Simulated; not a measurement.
# Ni10Yb2, PBE +U: a self-consistent calculation at fixed positions

Program: an electronic-structure code (development build), plane waves with its own PAW datasets. The cell matches entry 1537958 of the Crystallography Open Database, at 1.037 times its volume per atom.

## Input

Lengths are in Å, energies in eV and positions fractional. Keys for the starting density, mixing and convergence are left out.

```yaml
crystal:
  lattice:
    - [2.4530358, 4.24878757, 0.0]
    - [-2.4530358, 4.24878757, 4.01028589]
    - [4.90607161, 0.0, 4.01028589]
  atoms:
    - { symbol: Ni, position: [0.0, 0.0, 0.5] }
    - { symbol: Ni, position: [0.5, 0.5, 0.0] }
    - { symbol: Ni, position: [0.25, 0.25, 0.25] }
    - { symbol: Ni, position: [0.75, 0.75, 0.75] }
    - { symbol: Ni, position: [0.0, 0.5, 0.0] }
    - { symbol: Ni, position: [0.5, 0.0, 0.5] }
    - { symbol: Yb, position: [0.0, 0.0, 0.0] }
    - { symbol: Yb, position: [0.5, 0.5, 0.5] }
    - { symbol: Ni, position: [0.0, 0.6667, 0.3333] }
    - { symbol: Ni, position: [0.5, 0.1667, 0.8333] }
    - { symbol: Ni, position: [0.49995, 0.83335, 0.16665] }
    - { symbol: Ni, position: [0.99995, 0.33335, 0.66665] }
kpoints:
  mp_grid: { grid: [4, 3, 3], shift: [0.0, 0.5, 0.5] }
magnetization:
  spin_polarized: true
scf:
  occupations: { method: fermi_dirac }
hamiltonian:
  pseudopotentials: { kind: paw }
  xc: pbe
  hubbard:
    projectors: all-electron-ortho-atomic
    sites:
      - { species: Ni, l: d, u_eff: 3.1 }
      - { species: Yb, l: f, u_eff: 4.44 }
basis:
  ecutwfc: 420
```

## Result

- Free energy: -85973.9345 eV per cell, -7164.4945 eV per atom (its zero depends on the PAW datasets)
- Energy extrapolated to zero smearing: -85973.7447 eV per cell
- Valence electrons: 228
- k-points at the start of the run: 19
- Spin: collinear

Electrons near each atom are the smooth valence density's integral over a sphere (radii in Å: Ni 1.38, Yb 1.40). The spheres may overlap, only waves up to 11 Å⁻¹ are summed, and the values aren't ionic charges. The spin moments are the program's own, from other spheres that don't overlap.

| Atom | Electrons | Spin moment, μB |
|---|---|---|
| Ni 1 | 17.85 | 0.61 |
| Ni 2 | 17.85 | 0.61 |
| Ni 3 | 17.85 | 0.59 |
| Ni 4 | 17.85 | 0.59 |
| Ni 5 | 17.85 | 0.61 |
| Ni 6 | 17.85 | 0.61 |
| Yb 7 | 22.16 | 0.03 |
| Yb 8 | 22.16 | 0.03 |
| Ni 9 | 17.85 | 0.51 |
| Ni 10 | 17.85 | 0.51 |
| Ni 11 | 17.85 | 0.51 |
| Ni 12 | 17.85 | 0.51 |

Long-wave Fourier components of the smooth valence density, as its integral over the cell times exp(-iG·r), in electrons:

| h k l | d, Å | Re | Im |
|---|---|---|---|
| 1 1 0 | 4.249 | -23.3 | 0.00 |
| 0 1 -1 | 4.249 | -23.3 | 0.01 |
| 1 0 1 | 4.249 | -23.3 | -0.01 |
| 0 1 1 | 4.010 | 7.64 | 0.00 |
| 1 0 -1 | 2.916 | 32.5 | 0.00 |
| 1 2 1 | 2.916 | 32.5 | 0.00 |
| 0 0 2 | 2.916 | 32.4 | -0.01 |
| 0 2 0 | 2.916 | 32.4 | 0.01 |
| 1 1 2 | 2.916 | 32.4 | -0.01 |
| 1 -1 0 | 2.916 | 32.4 | -0.01 |
| 1 2 -1 | 2.453 | 53.0 | -0.02 |
| 2 1 1 | 2.453 | 53.0 | 0.02 |
| 1 -1 2 | 2.453 | 53.0 | 0.03 |
| 2 2 0 | 2.124 | 69.4 | 0.00 |

This state isn't known to be the ground state.
